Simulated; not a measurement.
# Zn2F4N, r2SCAN0: a self-consistent calculation at fixed positions

Program: an electronic-structure code (development build), plane waves with its own PAW datasets. The cell is a crystal's, with a point defect. It was generated, and needn't be a real material.

## Input

Lengths are in Å, energies in eV and positions fractional. Keys for the starting density, mixing and convergence are left out.

```yaml
crystal:
  lattice:
    - [-2.606018, 5.279085, 2.664158]
    - [2.685031, 0.02412, 2.694931]
    - [2.661019, 2.642976, 0.048133]
  atoms:
    - { symbol: Zn, position: [0.004559, 0.025901, 0.973814] }
    - { symbol: Zn, position: [0.504838, 0.500715, 0.983725] }
    - { symbol: F, position: [0.127601, 0.37209, 0.24919] }
    - { symbol: F, position: [0.635906, 0.87001, 0.251713] }
    - { symbol: F, position: [0.374597, 0.101743, 0.753158] }
    - { symbol: F, position: [0.882151, 0.617753, 0.746083] }
    - { symbol: "N", position: [0.262381, 0.912127, 0.508899] }
kpoints:
  mp_grid: { grid: [2, 4, 4], shift: [0, 0, 0] }
magnetization:
  spin_polarized: false
scf:
  occupations: { method: fermi_dirac }
hamiltonian:
  pseudopotentials: { kind: paw }
  xc: r2scan0
total_charge: 1
basis:
  ecutwfc: 500
```

## Result

The hybrid ran on the mesh above. Its free energy and density were then corrected to a 3×6×6 mesh, by adding the change that an r2SCAN run showed between the two meshes.

- Free energy: -10270.0616 eV per cell, -1467.1517 eV per atom (its zero depends on the PAW datasets)
- Valence electrons: 56
- k-points at the start of the run: 20
- Spin: not polarised

Electrons near each atom are the smooth valence density's integral over a sphere (radii in Å: Zn 1.40, F 0.96, N 1.02). The spheres may overlap, only waves up to 11 Å⁻¹ are summed, and the values aren't ionic charges.

| Atom | Electrons |
|---|---|
| Zn 1 | 10.81 |
| Zn 2 | 10.75 |
| F 3 | 6.63 |
| F 4 | 6.68 |
| F 5 | 6.65 |
| F 6 | 6.68 |
| N 7 | 4.20 |

Long-wave Fourier components of the smooth valence density, as its integral over the cell times exp(-iG·r), in electrons:

| h k l | d, Å | Re | Im |
|---|---|---|---|
| 1 0 0 | 6.085 | 0.18 | -4.09 |
| 0 1 1 | 3.228 | -3.12 | -2.41 |
| 0 1 0 | 3.215 | 2.94 | 1.01 |
| 1 0 1 | 3.171 | 0.61 | 3.67 |
| 1 1 1 | 3.103 | 16.6 | 3.36 |
| 1 -1 0 | 3.066 | 14.3 | -1.62 |
| 2 0 0 | 3.043 | 13.3 | -0.50 |
| 0 0 1 | 3.030 | 13.5 | 2.36 |
| 1 1 0 | 2.662 | -3.55 | -4.71 |
| 1 -1 -1 | 2.653 | -3.14 | 2.86 |
| 2 0 1 | 2.635 | -1.79 | 1.90 |
| 2 1 1 | 2.457 | 1.62 | -0.10 |
| 2 -1 0 | 2.425 | -2.29 | 3.21 |
| 1 0 -1 | 2.408 | -0.45 | 1.27 |

This state isn't known to be the ground state.
